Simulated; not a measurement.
# Mn4S8K7Li, r2SCAN: a self-consistent calculation at fixed positions

Program: an electronic-structure code (development build), plane waves with its own PAW datasets. The cell is a crystal's, with a point defect. It was generated, and needn't be a real material.

## Input

Lengths are in Å, energies in eV and positions fractional. Keys for the starting density, mixing and convergence are left out.

```yaml
crystal:
  lattice:
    - [3.475255, 6.120446, 9.151978]
    - [6.870546, -0.007349, 0.034912]
    - [3.413015, 6.314943, -3.159966]
  atoms:
    - { symbol: Mn, position: [0.117664, 0.985038, 0.882039] }
    - { symbol: Mn, position: [0.627017, 0.9925, 0.374414] }
    - { symbol: Mn, position: [0.370645, 0.002902, 0.63576] }
    - { symbol: Mn, position: [0.877986, 0.991877, 0.124091] }
    - { symbol: S, position: [0.447061, 0.305344, 0.350244] }
    - { symbol: S, position: [0.948839, 0.304379, 0.861574] }
    - { symbol: S, position: [0.051161, 0.698463, 0.160673] }
    - { symbol: S, position: [0.553872, 0.686178, 0.65907] }
    - { symbol: S, position: [0.296667, 0.089184, 0.914157] }
    - { symbol: S, position: [0.804782, 0.099416, 0.397384] }
    - { symbol: S, position: [0.198115, 0.917496, 0.591748] }
    - { symbol: S, position: [0.704096, 0.911141, 0.089072] }
    - { symbol: K, position: [0.076164, 0.189314, 0.225107] }
    - { symbol: K, position: [0.587193, 0.188916, 0.724237] }
    - { symbol: K, position: [0.418618, 0.789171, 0.276108] }
    - { symbol: Li, position: [0.924896, 0.800543, 0.772569] }
    - { symbol: K, position: [0.172694, 0.480927, 0.530333] }
    - { symbol: K, position: [0.680612, 0.488903, 0.015313] }
    - { symbol: K, position: [0.327306, 0.513656, 0.974545] }
    - { symbol: K, position: [0.820501, 0.514436, 0.47409] }
kpoints:
  mp_grid: { grid: [2, 3, 3], shift: [0.0, 0.0, 0.5] }
magnetization:
  spin_polarized: false
scf:
  occupations: { method: fermi_dirac }
  lower_state_search: "off"
hamiltonian:
  pseudopotentials: { kind: paw }
  xc: r2scan
total_charge: -2
basis:
  ecutwfc: 500
```

## Result

- Free energy: -33864.8887 eV per cell, -1693.2444 eV per atom (its zero depends on the PAW datasets)
- Energy extrapolated to zero smearing: -33864.5441 eV per cell
- Valence electrons: 176
- k-points at the start of the run: 10
- Spin: not polarised

Electrons near each atom are the smooth valence density's integral over a sphere (radii in Å: Mn 1.40, S 1.32, K 1.40, Li 1.40). The spheres may overlap, only waves up to 11 Å⁻¹ are summed, and the values aren't ionic charges.

| Atom | Electrons |
|---|---|
| Mn 1 | 14.41 |
| Mn 2 | 14.33 |
| Mn 3 | 14.37 |
| Mn 4 | 14.50 |
| S 5 | 5.35 |
| S 6 | 5.35 |
| S 7 | 5.40 |
| S 8 | 5.35 |
| S 9 | 5.37 |
| S 10 | 5.34 |
| S 11 | 5.37 |
| S 12 | 5.38 |
| K 13 | 7.87 |
| K 14 | 7.87 |
| K 15 | 7.87 |
| Li 16 | 2.24 |
| K 17 | 7.87 |
| K 18 | 7.87 |
| K 19 | 7.87 |
| K 20 | 7.87 |

Long-wave Fourier components of the smooth valence density, as its integral over the cell times exp(-iG·r), in electrons:

| h k l | d, Å | Re | Im |
|---|---|---|---|
| 1 0 0 | 10.912 | -2.94 | -1.86 |
| 0 0 1 | 7.018 | 0.97 | -4.89 |
| 1 0 1 | 6.268 | 48.1 | -5.93 |
| 0 1 0 | 6.030 | 42.5 | -2.62 |
| 1 1 1 | 6.020 | 51.2 | -0.14 |
| 1 1 0 | 5.881 | 3.01 | -4.57 |
| 0 1 1 | 5.829 | 6.02 | -1.22 |
| 1 0 -1 | 5.594 | -1.09 | 4.94 |
| 2 0 0 | 5.456 | -4.41 | -4.01 |
| 2 1 1 | 4.848 | 3.28 | 2.37 |
| 1 -1 0 | 4.828 | -1.27 | 2.42 |
| 2 1 0 | 4.607 | 0.86 | -3.72 |
| 2 0 1 | 4.593 | 5.77 | -2.35 |
| 1 -1 -1 | 4.561 | -0.83 | 4.41 |

This state isn't known to be the ground state.
